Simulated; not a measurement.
# F6NaNiCs2, a composed functional: a self-consistent calculation at fixed positions

Program: an electronic-structure code (development build), plane waves with its own PAW datasets. The cell is a known structure type with other elements put in, at an estimated volume. It was generated, and needn't be a real material.

## Input

Lengths are in Å, energies in eV and positions fractional. Keys for the starting density, mixing and convergence are left out.

```yaml
crystal:
  lattice:
    - [0.0, 4.37263262, 4.37263262]
    - [4.37263262, 0.0, 4.37263262]
    - [4.37263262, 4.37263262, 0.0]
  atoms:
    - { symbol: F, position: [0.785, 0.215, 0.215] }
    - { symbol: F, position: [0.215, 0.785, 0.215] }
    - { symbol: F, position: [0.215, 0.785, 0.785] }
    - { symbol: F, position: [0.785, 0.215, 0.785] }
    - { symbol: F, position: [0.215, 0.215, 0.785] }
    - { symbol: F, position: [0.785, 0.785, 0.215] }
    - { symbol: Na, position: [0.5, 0.5, 0.5] }
    - { symbol: Ni, position: [0.0, 0.0, 0.0] }
    - { symbol: Cs, position: [0.25, 0.25, 0.25] }
    - { symbol: Cs, position: [0.75, 0.75, 0.75] }
kpoints:
  mp_grid: { grid: [4, 4, 4], shift: [0.0, 0.0, 0.0] }
magnetization:
  spin_polarized: false
scf:
  occupations: { method: fermi_dirac }
  lower_state_search: "off"
hamiltonian:
  pseudopotentials: { kind: paw }
  xc: { exchange: r2scan, correlation: pbe }
basis:
  ecutwfc: 500
```

## Result

- Free energy: -23571.5319 eV per cell, -2357.1532 eV per atom (its zero depends on the PAW datasets)
- Energy extrapolated to zero smearing: -23571.4266 eV per cell
- Valence electrons: 87
- k-points at the start of the run: 8
- Spin: not polarised

Electrons near each atom are the smooth valence density's integral over a sphere (radii in Å: F 0.96, Na 1.40, Ni 1.38, Cs 1.40). The spheres may overlap, only waves up to 11 Å⁻¹ are summed, and the values aren't ionic charges.

| Atom | Electrons |
|---|---|
| F 1 | 6.74 |
| F 2 | 6.74 |
| F 3 | 6.74 |
| F 4 | 6.74 |
| F 5 | 6.74 |
| F 6 | 6.74 |
| Na 7 | 8.17 |
| Ni 8 | 18.54 |
| Cs 9 | 6.74 |
| Cs 10 | 6.74 |

Long-wave Fourier components of the smooth valence density, as the integral over the cell of the density times exp(-iG·r), in electrons:

| h k l | d, Å | Re | Im |
|---|---|---|---|
| 0 0 1 | 5.049 | 16.6 | 0.00 |
| 0 1 0 | 5.049 | 16.6 | 0.00 |
| 1 0 0 | 5.049 | 16.6 | 0.00 |
| 1 1 1 | 5.049 | 16.6 | 0.00 |
| 0 1 1 | 4.373 | 26.2 | 0.00 |
| 1 0 1 | 4.373 | 26.2 | 0.00 |
| 1 1 0 | 4.373 | 26.2 | 0.00 |
| 0 1 -1 | 3.092 | 17.4 | 0.00 |
| 1 0 -1 | 3.092 | 17.4 | 0.00 |
| 1 1 2 | 3.092 | 17.4 | 0.00 |
| 1 2 1 | 3.092 | 17.4 | 0.00 |
| 1 -1 0 | 3.092 | 17.4 | 0.00 |
| 2 1 1 | 3.092 | 17.4 | 0.00 |
| 0 1 2 | 2.637 | 4.35 | 0.00 |

This state isn't known to be the ground state. Spin polarisation was switched off, and a magnetic state may lie much lower.
